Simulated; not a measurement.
# HfRh, PBE: a self-consistent calculation at fixed positions

Program: an electronic-structure code (development build), plane waves with its own PAW datasets. The cell is a known structure type with other elements put in, then strained and with its atoms displaced. It was generated, and needn't be a real material.

## Input

Lengths are in Å, energies in eV and positions fractional. Keys for the starting density, mixing and convergence are left out.

```yaml
crystal:
  lattice:
    - [3.19498, 0.019602, 0.005379]
    - [0.019602, 3.281035, -0.024194]
    - [0.005379, -0.024194, 3.293614]
  atoms:
    - { symbol: Hf, position: [0.48168, 0.5252, 0.503133] }
    - { symbol: Rh, position: [0.001114, 0.967794, 0.007141] }
kpoints:
  mp_grid: { grid: [6, 6, 6], shift: [0.0, 0.5, 0.0] }
magnetization:
  spin_polarized: false
scf:
  occupations: { method: fermi_dirac }
  lower_state_search: "off"
hamiltonian:
  pseudopotentials: { kind: paw }
  xc: pbe
basis:
  ecutwfc: 420
```

## Result

- Free energy: -22125.8248 eV per cell, -11062.9124 eV per atom (its zero depends on the PAW datasets)
- Energy extrapolated to zero smearing: -22125.7963 eV per cell
- Valence electrons: 43
- k-points at the start of the run: 108
- Spin: not polarised

Electrons near each atom are the smooth valence density's integral over a sphere (radii in Å: Hf 1.40, Rh 1.40). The spheres may overlap, only waves up to 11 Å⁻¹ are summed, and the values aren't ionic charges.

| Atom | Electrons |
|---|---|
| Hf 1 | 24.08 |
| Rh 2 | 16.44 |

Long-wave Fourier components of the smooth valence density, as its integral over the cell times exp(-iG·r), in electrons:

| h k l | d, Å | Re | Im |
|---|---|---|---|
| 0 0 1 | 3.293 | -6.86 | -0.16 |
| 0 1 0 | 3.281 | -6.85 | 5.26 |
| 1 0 0 | 3.195 | -6.66 | -2.17 |
| 0 1 -1 | 2.341 | 22.2 | 0.05 |
| 0 1 1 | 2.307 | 21.9 | -1.22 |
| 1 1 0 | 2.303 | 22.0 | 0.97 |
| 1 0 1 | 2.297 | 22.0 | 0.92 |
| 1 0 -1 | 2.289 | 21.9 | 2.18 |
| 1 -1 0 | 2.275 | 21.2 | 2.08 |
| 1 1 -1 | 1.894 | -5.53 | 1.69 |
| 1 -1 1 | 1.883 | -5.17 | -4.32 |
| 1 1 1 | 1.880 | -5.37 | 1.60 |
| 1 -1 -1 | 1.861 | -4.89 | -4.16 |
| 0 0 2 | 1.647 | 13.9 | -0.78 |

This state isn't known to be the ground state.
